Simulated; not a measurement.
# Hg7SbI3, PBE: a self-consistent calculation at fixed positions

Program: an electronic-structure code (development build), plane waves with its own PAW datasets. The cell is a crystal's, with a point defect. It was generated, and needn't be a real material.

## Input

Lengths are in Å, energies in eV and positions fractional. Keys for the starting density, mixing and convergence are left out.

```yaml
crystal:
  lattice:
    - [6.932503, 0.038896, 0.077675]
    - [1.05704, 6.885476, 0.118245]
    - [1.035974, 0.201003, 7.496565]
  atoms:
    - { symbol: Hg, position: [0.494363, 0.252978, 0.92115] }
    - { symbol: Hg, position: [0.499675, 0.760625, 0.088434] }
    - { symbol: Hg, position: [0.848572, 0.217163, 0.500611] }
    - { symbol: Hg, position: [0.711413, 0.700687, 0.443573] }
    - { symbol: Hg, position: [0.286116, 0.30178, 0.557768] }
    - { symbol: Sb, position: [0.005219, 0.512359, 0.501541] }
    - { symbol: I, position: [0.000721, 0.00437, 0.987085] }
    - { symbol: I, position: [0.650054, 0.236481, 0.175927] }
    - { symbol: I, position: [0.341041, 0.778174, 0.839031] }
    - { symbol: Hg, position: [0.109909, 0.457603, 0.19649] }
    - { symbol: Hg, position: [0.891363, 0.538742, 0.791839] }
kpoints:
  mp_grid: { grid: [3, 3, 3], shift: [0.0, 0.5, 0.0] }
magnetization:
  spin_polarized: false
scf:
  occupations: { method: fermi_dirac }
  lower_state_search: "off"
hamiltonian:
  pseudopotentials: { kind: paw }
  xc: pbe
basis:
  ecutwfc: 420
```

## Result

- Free energy: -125704.7011 eV per cell, -11427.7001 eV per atom (its zero depends on the PAW datasets)
- Energy extrapolated to zero smearing: -125704.6167 eV per cell
- Valence electrons: 206
- k-points at the start of the run: 14
- Spin: not polarised

Electrons near each atom are the smooth valence density's integral over a sphere (radii in Å: Hg 1.40, Sb 1.40, I 1.40). The spheres may overlap, only waves up to 11 Å⁻¹ are summed, and the values aren't ionic charges.

| Atom | Electrons |
|---|---|
| Hg 1 | 18.75 |
| Hg 2 | 18.77 |
| Hg 3 | 18.68 |
| Hg 4 | 18.72 |
| Hg 5 | 18.73 |
| Sb 6 | 14.31 |
| I 7 | 15.10 |
| I 8 | 15.29 |
| I 9 | 15.32 |
| Hg 10 | 18.72 |
| Hg 11 | 18.82 |

Long-wave Fourier components of the smooth valence density, as its integral over the cell times exp(-iG·r), in electrons:

| h k l | d, Å | Re | Im |
|---|---|---|---|
| 0 0 1 | 7.481 | 6.72 | 0.32 |
| 0 1 0 | 6.874 | -35.8 | -17.6 |
| 1 0 0 | 6.779 | 5.20 | 12.9 |
| 1 0 1 | 5.415 | -18.6 | -12.5 |
| 1 1 0 | 5.235 | -22.7 | -6.37 |
| 0 1 1 | 5.170 | 21.4 | 15.8 |
| 0 1 -1 | 4.960 | 28.6 | 14.1 |
| 1 0 -1 | 4.706 | -39.6 | -18.7 |
| 1 1 1 | 4.602 | 41.7 | 5.14 |
| 1 -1 0 | 4.501 | -19.6 | 10.6 |
| 1 1 -1 | 4.033 | 27.6 | 4.15 |
| 1 -1 1 | 3.974 | 16.8 | -9.49 |
| 1 -1 -1 | 3.749 | -37.3 | -11.4 |
| 0 0 2 | 3.740 | 36.7 | -0.08 |

This state isn't known to be the ground state.
